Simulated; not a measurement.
# S2F2La2, PBE with spin-orbit coupling: a self-consistent calculation at fixed positions

Program: an electronic-structure code (development build), plane waves with its own PAW datasets. The cell is a known structure type with other elements put in, at an estimated volume. It was generated, and needn't be a real material.

## Input

Lengths are in Å, energies in eV and positions fractional. Keys for the starting density, mixing and convergence are left out.

```yaml
crystal:
  lattice:
    - [3.952019, 0.0, 0.0]
    - [0.0, 3.952019, 0.0]
    - [0.0, 0.0, 6.938833]
  atoms:
    - { symbol: S, position: [0.25, 0.25, 0.6486] }
    - { symbol: S, position: [0.75, 0.75, 0.3514] }
    - { symbol: F, position: [0.75, 0.25, 0.0] }
    - { symbol: F, position: [0.25, 0.75, 0.0] }
    - { symbol: La, position: [0.25, 0.25, 0.23007] }
    - { symbol: La, position: [0.75, 0.75, 0.76993] }
kpoints:
  mp_grid: { grid: [5, 5, 3], shift: [0.5, 0.5, 0.0] }
magnetization:
  noncollinear: true
  spin_orbit: true
scf:
  occupations: { method: fermi_dirac, width: 0.0374 }
hamiltonian:
  pseudopotentials: { kind: paw_fr }
  xc: pbe
basis:
  ecutwfc: 420
```

## Result

- Free energy: -15944.6180 eV per cell, -2657.4363 eV per atom (its zero depends on the PAW datasets)
- Energy extrapolated to zero smearing: -15944.6180 eV per cell
- Valence electrons: 48
- k-points at the start of the run: 12
- Spin: spinor wavefunctions, with every site's spin moment under 0.01 μB

Electrons near each atom are the smooth valence density's integral over a sphere (radii in Å: S 1.32, F 0.96, La 1.40). The spheres may overlap, only waves up to 11 Å⁻¹ are summed, and the values aren't ionic charges.

| Atom | Electrons |
|---|---|
| S 1 | 5.45 |
| S 2 | 5.45 |
| F 3 | 6.73 |
| F 4 | 6.73 |
| La 5 | 8.18 |
| La 6 | 8.18 |

Long-wave Fourier components of the smooth valence density, as its integral over the cell times exp(-iG·r), in electrons:

| h k l | d, Å | Re | Im |
|---|---|---|---|
| 0 0 1 | 6.939 | 9.30 | 0.00 |
| 0 1 1 | 3.434 | -4.41 | 0.00 |
| 0 1 -1 | 3.434 | 4.41 | 0.00 |
| 1 0 1 | 3.434 | -4.41 | 0.00 |
| 1 0 -1 | 3.434 | 4.41 | 0.00 |
| 1 1 0 | 2.795 | -1.29 | 0.00 |
| 1 -1 0 | 2.795 | 1.29 | 0.00 |
| 0 1 2 | 2.607 | -5.38 | 0.00 |
| 0 1 -2 | 2.607 | 5.38 | 0.00 |
| 1 0 2 | 2.607 | -5.38 | 0.00 |
| 1 0 -2 | 2.607 | 5.38 | 0.00 |
| 1 1 1 | 2.592 | 11.7 | 0.00 |
| 1 1 -1 | 2.592 | 11.7 | 0.00 |
| 1 -1 1 | 2.592 | -11.7 | 0.00 |

This state isn't known to be the ground state.
